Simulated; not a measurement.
# PrTe2, PBE: a self-consistent calculation at fixed positions

Program: an electronic-structure code (development build), plane waves with its own PAW datasets. The cell is a crystal's, with a point defect. It was generated, and needn't be a real material.

## Input

Lengths are in Å, energies in eV and positions fractional. Keys for the starting density, mixing and convergence are left out.

```yaml
crystal:
  lattice:
    - [-3.218702, -0.048752, 3.170492]
    - [3.089627, -0.024106, 3.041417]
    - [0.024646, 6.486143, -0.072858]
  atoms:
    - { symbol: Pr, position: [0.502575, 0.508148, 0.514676] }
    - { symbol: Te, position: [0.006459, 0.003171, 0.487185] }
    - { symbol: Te, position: [0.468553, 0.493282, 0.975475] }
kpoints:
  mp_grid: { grid: [4, 4, 3], shift: [0.5, 0.0, 0.5] }
magnetization:
  spin_polarized: false
scf:
  occupations: { method: fermi_dirac }
  lower_state_search: "off"
hamiltonian:
  pseudopotentials: { kind: paw }
  xc: pbe
basis:
  ecutwfc: 420
```

## Result

- Free energy: -20896.5127 eV per cell, -6965.5042 eV per atom (its zero depends on the PAW datasets)
- Energy extrapolated to zero smearing: -20896.2781 eV per cell
- Valence electrons: 45
- k-points at the start of the run: 24
- Spin: not polarised

Electrons near each atom are the smooth valence density's integral over a sphere (radii in Å: Pr 1.40, Te 1.40). The spheres may overlap, only waves up to 11 Å⁻¹ are summed, and the values aren't ionic charges.

| Atom | Electrons |
|---|---|
| Pr 1 | 10.36 |
| Te 2 | 14.19 |
| Te 3 | 14.00 |

Long-wave Fourier components of the smooth valence density, as its integral over the cell times exp(-iG·r), in electrons:

| h k l | d, Å | Re | Im |
|---|---|---|---|
| 0 0 1 | 6.485 | -10.4 | 2.04 |
| 1 0 0 | 4.517 | -8.17 | -2.79 |
| 0 1 0 | 4.335 | -8.17 | -0.33 |
| 1 0 -1 | 3.744 | -14.9 | 1.48 |
| 1 0 1 | 3.669 | -14.2 | -5.00 |
| 0 1 -1 | 3.622 | -14.6 | 2.64 |
| 0 1 1 | 3.586 | -14.5 | -3.80 |
| 0 0 2 | 3.242 | 25.4 | 3.50 |
| 1 -1 0 | 3.152 | 25.5 | 1.53 |
| 1 1 0 | 3.103 | 24.9 | 1.33 |
| 1 -1 -1 | 2.843 | -5.11 | 0.21 |
| 1 -1 1 | 2.827 | -5.56 | 2.51 |
| 1 1 -1 | 2.824 | -5.06 | 1.82 |
| 1 1 1 | 2.775 | -5.60 | 4.01 |

This state isn't known to be the ground state.
